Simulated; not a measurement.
# Al2H8Dy2, r2SCAN: a self-consistent calculation at fixed positions

Program: an electronic-structure code (development build), plane waves with its own PAW datasets. The cell is a known structure type with other elements put in, at an estimated volume. It was generated, and needn't be a real material.

## Input

Lengths are in Å, energies in eV and positions fractional. Keys for the starting density, mixing and convergence are left out.

```yaml
crystal:
  lattice:
    - [0.0, 5.11102513, 0.0]
    - [5.11102513, 0.0, 0.0]
    - [2.55551257, 2.55551257, -5.77471487]
  atoms:
    - { symbol: Al, position: [0.5, 0.5, 0.0] }
    - { symbol: Al, position: [0.25, 0.75, 0.5] }
    - { symbol: H, position: [0.311, 0.909, 0.65] }
    - { symbol: H, position: [0.659, 0.289, 0.15] }
    - { symbol: H, position: [0.039, 0.441, 0.65] }
    - { symbol: H, position: [0.191, 0.561, 0.15] }
    - { symbol: H, position: [0.439, 0.341, 0.85] }
    - { symbol: H, position: [0.091, 0.961, 0.35] }
    - { symbol: H, position: [0.711, 0.809, 0.85] }
    - { symbol: H, position: [0.559, 0.689, 0.35] }
    - { symbol: Dy, position: [0.0, 0.0, 0.0] }
    - { symbol: Dy, position: [0.75, 0.25, 0.5] }
kpoints:
  mp_grid: { grid: [4, 4, 3], shift: [0.5, 0.5, 0.5] }
magnetization:
  spin_polarized: false
scf:
  occupations: { method: fermi_dirac }
  lower_state_search: standard
hamiltonian:
  pseudopotentials: { kind: paw }
  xc: r2scan
basis:
  ecutwfc: 500
```

## Result

- Free energy: -22436.8950 eV per cell, -1869.7413 eV per atom (its zero depends on the PAW datasets)
- Energy extrapolated to zero smearing: -22436.5333 eV per cell
- Valence electrons: 54
- k-points at the start of the run: 24
- Spin: not polarised

Electrons near each atom are the smooth valence density's integral over a sphere (radii in Å: Al 1.40, H 0.66, Dy 1.40). The spheres may overlap, only waves up to 11 Å⁻¹ are summed, and the values aren't ionic charges.

| Atom | Electrons |
|---|---|
| Al 1 | 2.43 |
| Al 2 | 2.43 |
| H 3 | 0.70 |
| H 4 | 0.70 |
| H 5 | 0.71 |
| H 6 | 0.70 |
| H 7 | 0.70 |
| H 8 | 0.70 |
| H 9 | 0.71 |
| H 10 | 0.70 |
| Dy 11 | 17.82 |
| Dy 12 | 17.82 |

Long-wave Fourier components of the smooth valence density, as its integral over the cell times exp(-iG·r), in electrons:

| h k l | d, Å | Re | Im |
|---|---|---|---|
| 0 0 1 | 5.775 | 0.00 | -0.02 |
| 0 1 0 | 4.674 | 13.8 | -13.8 |
| 0 1 1 | 4.674 | 13.8 | 13.8 |
| 1 0 0 | 4.674 | 13.8 | 13.8 |
| 1 0 1 | 4.674 | 13.8 | -13.8 |
| 0 1 2 | 3.075 | 11.4 | -11.4 |
| 0 1 -1 | 3.075 | 11.4 | 11.4 |
| 1 0 2 | 3.075 | 11.4 | 11.4 |
| 1 0 -1 | 3.075 | 11.4 | -11.4 |
| 1 1 0 | 3.063 | 27.0 | 0.00 |
| 1 1 2 | 3.063 | 27.0 | 0.00 |
| 1 -1 1 | 3.063 | 27.0 | 0.00 |
| 1 -1 -1 | 3.063 | 27.0 | 0.00 |
| 0 0 2 | 2.887 | 23.8 | 0.00 |

This state isn't known to be the ground state.
